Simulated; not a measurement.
# C2NGeOH9, r2SCAN: a self-consistent calculation at fixed positions

Program: an electronic-structure code (development build), plane waves with its own PAW datasets. The system is an isolated atom, molecule or cluster in a periodic box.

## Input

Lengths are in Å, energies in eV and positions fractional. Keys for the starting density, mixing and convergence are left out.

```yaml
crystal:
  lattice:
    - [15.695516, 0.0, 0.0]
    - [0.0, 16.231919, 0.0]
    - [0.0, 0.0, 16.183452]
  atoms:
    - { symbol: C, position: [0.446172865, 0.51432487, 0.505651537] }
    - { symbol: "N", position: [0.460415728, 0.586042704, 0.45422638] }
    - { symbol: C, position: [0.483156142, 0.532522874, 0.591688133] }
    - { symbol: Ge, position: [0.50359394, 0.419459677, 0.458886885] }
    - { symbol: O, position: [0.59031922, 0.453479339, 0.382405093] }
    - { symbol: H, position: [0.379581781, 0.503777068, 0.508225825] }
    - { symbol: H, position: [0.524557531, 0.599857989, 0.458483326] }
    - { symbol: H, position: [0.427071117, 0.632961943, 0.480342828] }
    - { symbol: H, position: [0.452299912, 0.581491523, 0.617335404] }
    - { symbol: H, position: [0.55057131, 0.543704681, 0.584641424] }
    - { symbol: H, position: [0.47267206, 0.474938689, 0.631862716] }
    - { symbol: H, position: [0.441413822, 0.367038057, 0.411589061] }
    - { symbol: H, position: [0.545174158, 0.367522797, 0.52330389] }
    - { symbol: H, position: [0.620418219, 0.402465918, 0.368137284] }
kpoints:
  mp_grid: { grid: [1, 1, 1], shift: [0.0, 0.0, 0.0] }
magnetization:
  spin_polarized: false
scf:
  occupations: { method: fermi_dirac }
  lower_state_search: "off"
hamiltonian:
  pseudopotentials: { kind: paw }
  xc: r2scan
basis:
  ecutwfc: 500
```

## Result

- Free energy: -5903.0576 eV per cell, -421.6470 eV per atom (its zero depends on the PAW datasets)
- Energy extrapolated to zero smearing: -5903.0576 eV per cell
- Valence electrons: 42
- k-points at the start of the run: 1
- Spin: not polarised

Electrons near each atom are the smooth valence density's integral over a sphere (radii in Å: C 1.06, N 1.02, Ge 1.40, O 0.95, H 0.66). The spheres may overlap, only waves up to 11 Å⁻¹ are summed, and the values aren't ionic charges.

| Atom | Electrons |
|---|---|
| C 1 | 4.66 |
| N 2 | 5.50 |
| C 3 | 4.68 |
| Ge 4 | 13.71 |
| O 5 | 5.80 |
| H 6 | 0.93 |
| H 7 | 0.94 |
| H 8 | 0.98 |
| H 9 | 0.98 |
| H 10 | 0.90 |
| H 11 | 0.82 |
| H 12 | 0.72 |
| H 13 | 0.73 |
| H 14 | 1.02 |

Long-wave Fourier components of the smooth valence density, as its integral over the cell times exp(-iG·r), in electrons:

| h k l | d, Å | Re | Im |
|---|---|---|---|
| 0 1 0 | 16.232 | -37.1 | -4.76 |
| 0 0 1 | 16.183 | -37.2 | -6.34 |
| 1 0 0 | 15.695 | -39.1 | 0.10 |
| 0 1 1 | 11.460 | 29.5 | 9.43 |
| 0 1 -1 | 11.460 | 36.0 | -1.15 |
| 1 1 0 | 11.283 | 37.0 | 4.23 |
| 1 -1 0 | 11.283 | 32.1 | -4.62 |
| 1 0 1 | 11.267 | 37.3 | 6.12 |
| 1 0 -1 | 11.267 | 32.3 | -4.76 |
| 1 1 1 | 9.256 | -32.2 | -9.79 |
| 1 1 -1 | 9.256 | -33.1 | 0.85 |
| 1 -1 1 | 9.256 | -34.0 | -0.29 |
| 1 -1 -1 | 9.256 | -23.2 | 7.03 |
| 0 2 0 | 8.116 | 24.7 | 7.79 |

This state isn't known to be the ground state.
